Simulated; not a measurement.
# TaCd3, BLYP: a self-consistent calculation at fixed positions

Program: an electronic-structure code (development build), plane waves with its own PAW datasets. The cell is a known structure type with other elements put in, then strained and with its atoms displaced. It was generated, and needn't be a real material.

## Input

Lengths are in Å, energies in eV and positions fractional. Keys for the starting density, mixing and convergence are left out.

```yaml
crystal:
  lattice:
    - [4.232305, 0.016179, -0.076011]
    - [0.016179, 4.344083, -0.01476]
    - [-0.076011, -0.01476, 4.420552]
  atoms:
    - { symbol: Ta, position: [0.078855, 0.005511, 0.993889] }
    - { symbol: Cd, position: [0.004361, 0.513725, 0.507554] }
    - { symbol: Cd, position: [0.520297, 0.035198, 0.393964] }
    - { symbol: Cd, position: [0.516719, 0.45711, 0.100906] }
kpoints:
  mp_grid: { grid: [4, 4, 4], shift: [0.0, 0.0, 0.0] }
magnetization:
  spin_polarized: false
scf:
  occupations: { method: fermi_dirac }
  lower_state_search: "off"
hamiltonian:
  pseudopotentials: { kind: paw }
  xc: blyp
basis:
  ecutwfc: 420
```

## Result

- Free energy: -34762.0542 eV per cell, -8690.5136 eV per atom (its zero depends on the PAW datasets)
- Energy extrapolated to zero smearing: -34762.0331 eV per cell
- Valence electrons: 73
- k-points at the start of the run: 36
- Spin: not polarised

Electrons near each atom are the smooth valence density's integral over a sphere (radii in Å: Ta 1.40, Cd 1.40). The spheres may overlap, only waves up to 11 Å⁻¹ are summed, and the values aren't ionic charges.

| Atom | Electrons |
|---|---|
| Ta 1 | 11.05 |
| Cd 2 | 18.91 |
| Cd 3 | 19.26 |
| Cd 4 | 19.22 |

Long-wave Fourier components of the smooth valence density, as its integral over the cell times exp(-iG·r), in electrons:

| h k l | d, Å | Re | Im |
|---|---|---|---|
| 0 0 1 | 4.418 | -6.80 | -18.7 |
| 0 1 0 | 4.344 | -6.90 | -6.83 |
| 1 0 0 | 4.230 | -7.99 | -1.00 |
| 1 0 -1 | 3.111 | -10.2 | -20.5 |
| 0 1 -1 | 3.108 | 3.31 | -1.14 |
| 0 1 1 | 3.087 | -4.92 | -2.89 |
| 1 1 0 | 3.042 | -7.24 | 5.06 |
| 1 -1 0 | 3.019 | -8.56 | -9.95 |
| 1 0 1 | 3.003 | -6.10 | 14.1 |
| 1 1 -1 | 2.541 | 30.7 | -5.16 |
| 1 -1 -1 | 2.517 | 37.4 | -4.54 |
| 1 1 1 | 2.471 | 37.0 | -5.82 |
| 1 -1 1 | 2.470 | 30.5 | -3.72 |
| 0 0 2 | 2.209 | 19.9 | -0.54 |

This state isn't known to be the ground state.
